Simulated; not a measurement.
# LaI2, BLYP: a self-consistent calculation at fixed positions

Program: an electronic-structure code (development build), plane waves with its own PAW datasets. The cell is a known structure type with other elements put in, at an estimated volume, with no exact symmetry. It was generated, and needn't be a real material.

## Input

Lengths are in Å, energies in eV and positions fractional. Keys for the starting density, mixing and convergence are left out.

```yaml
crystal:
  lattice:
    - [0.01158074, 3.99222821, 0.11122808]
    - [3.70738169, 0.01158074, -0.03325774]
    - [1.91871279, 1.80380876, -6.84215476]
  atoms:
    - { symbol: La, position: [0.998018, 0.006053, 0.004037] }
    - { symbol: I, position: [0.382902, 0.360739, 0.265773] }
    - { symbol: I, position: [0.649041, 0.664819, 0.72257] }
kpoints:
  mp_grid: { grid: [5, 5, 3], shift: [0.5, 0.0, 0.0] }
magnetization:
  spin_polarized: false
scf:
  occupations: { method: methfessel_paxton, width: 0.0198 }
  lower_state_search: "off"
hamiltonian:
  pseudopotentials: { kind: paw }
  xc: blyp
basis:
  ecutwfc: 420
```

## Result

- Free energy: -21334.1063 eV per cell, -7111.3688 eV per atom (its zero depends on the PAW datasets)
- Energy extrapolated to zero smearing: -21334.1063 eV per cell
- Valence electrons: 45
- k-points at the start of the run: 38
- Spin: not polarised

Electrons near each atom are the smooth valence density's integral over a sphere (radii in Å: La 1.40, I 1.40). The spheres may overlap, only waves up to 11 Å⁻¹ are summed, and the values aren't ionic charges.

| Atom | Electrons |
|---|---|
| La 1 | 8.27 |
| I 2 | 15.21 |
| I 3 | 15.19 |

Long-wave Fourier components of the smooth valence density, as its integral over the cell times exp(-iG·r), in electrons:

| h k l | d, Å | Re | Im |
|---|---|---|---|
| 0 0 1 | 6.872 | 4.65 | -0.36 |
| 1 0 0 | 3.889 | -10.7 | 1.73 |
| 1 0 1 | 3.773 | -10.0 | 0.93 |
| 0 1 1 | 3.595 | -11.9 | 0.41 |
| 0 1 0 | 3.563 | -8.22 | 0.88 |
| 0 0 2 | 3.436 | -16.6 | -1.87 |
| 1 0 -1 | 3.096 | 21.3 | -2.18 |
| 1 0 2 | 2.927 | 20.6 | -0.61 |
| 0 1 2 | 2.907 | 19.1 | -0.45 |
| 0 1 -1 | 2.857 | 20.8 | -2.05 |
| 1 1 1 | 2.724 | 21.5 | -2.81 |
| 1 -1 0 | 2.706 | 21.4 | -0.20 |
| 1 -1 -1 | 2.563 | 2.59 | 0.23 |
| 1 1 0 | 2.555 | -0.86 | 0.60 |

This state isn't known to be the ground state.
